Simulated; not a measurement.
# Ir2In4, PBE: a self-consistent calculation at fixed positions

Program: an electronic-structure code (development build), plane waves with its own PAW datasets. The cell is a known structure type with other elements put in, at an estimated volume. It was generated, and needn't be a real material.

## Input

Lengths are in Å, energies in eV and positions fractional. Keys for the starting density, mixing and convergence are left out.

```yaml
crystal:
  lattice:
    - [5.69029981, 0.0, 0.0]
    - [0.0, 6.49944017, 0.0]
    - [0.0, 0.0, 3.15161738]
  atoms:
    - { symbol: Ir, position: [0.0, 0.0, 0.0] }
    - { symbol: Ir, position: [0.5, 0.5, 0.5] }
    - { symbol: In, position: [0.17067, 0.36607, 0.0] }
    - { symbol: In, position: [0.82933, 0.63393, 0.0] }
    - { symbol: In, position: [0.67067, 0.13393, 0.5] }
    - { symbol: In, position: [0.32933, 0.86607, 0.5] }
kpoints:
  mp_grid: { grid: [3, 3, 6], shift: [0.5, 0.0, 0.0] }
magnetization:
  spin_polarized: false
scf:
  occupations: { method: fermi_dirac }
  lower_state_search: "off"
hamiltonian:
  pseudopotentials: { kind: paw }
  xc: pbe
basis:
  ecutwfc: 420
```

## Result

- Free energy: -46259.6269 eV per cell, -7709.9378 eV per atom (its zero depends on the PAW datasets)
- Energy extrapolated to zero smearing: -46259.5768 eV per cell
- Valence electrons: 86
- k-points at the start of the run: 16
- Spin: not polarised

Electrons near each atom are the smooth valence density's integral over a sphere (radii in Å: Ir 1.40, In 1.40). The spheres may overlap, only waves up to 11 Å⁻¹ are summed, and the values aren't ionic charges.

| Atom | Electrons |
|---|---|
| Ir 1 | 16.23 |
| Ir 2 | 16.23 |
| In 3 | 11.78 |
| In 4 | 11.78 |
| In 5 | 11.78 |
| In 6 | 11.78 |

Long-wave Fourier components of the smooth valence density, as the integral over the cell of the density times exp(-iG·r), in electrons:

| h k l | d, Å | Re | Im |
|---|---|---|---|
| 1 1 0 | 4.281 | 13.7 | 0.00 |
| 1 -1 0 | 4.281 | 13.7 | 0.00 |
| 0 2 0 | 3.250 | 17.9 | 0.00 |
| 2 0 0 | 2.845 | 3.29 | 0.00 |
| 0 1 1 | 2.836 | -0.22 | 0.00 |
| 0 1 -1 | 2.836 | -0.22 | 0.00 |
| 1 2 0 | 2.822 | 24.8 | 0.00 |
| 1 -2 0 | 2.822 | -24.8 | 0.00 |
| 1 0 1 | 2.757 | 31.7 | 0.00 |
| 1 0 -1 | 2.757 | 31.7 | 0.00 |
| 2 1 0 | 2.606 | -16.5 | 0.00 |
| 2 -1 0 | 2.606 | 16.5 | 0.00 |
| 1 1 1 | 2.538 | -16.7 | 0.00 |
| 1 1 -1 | 2.538 | -16.7 | 0.00 |

This state isn't known to be the ground state.
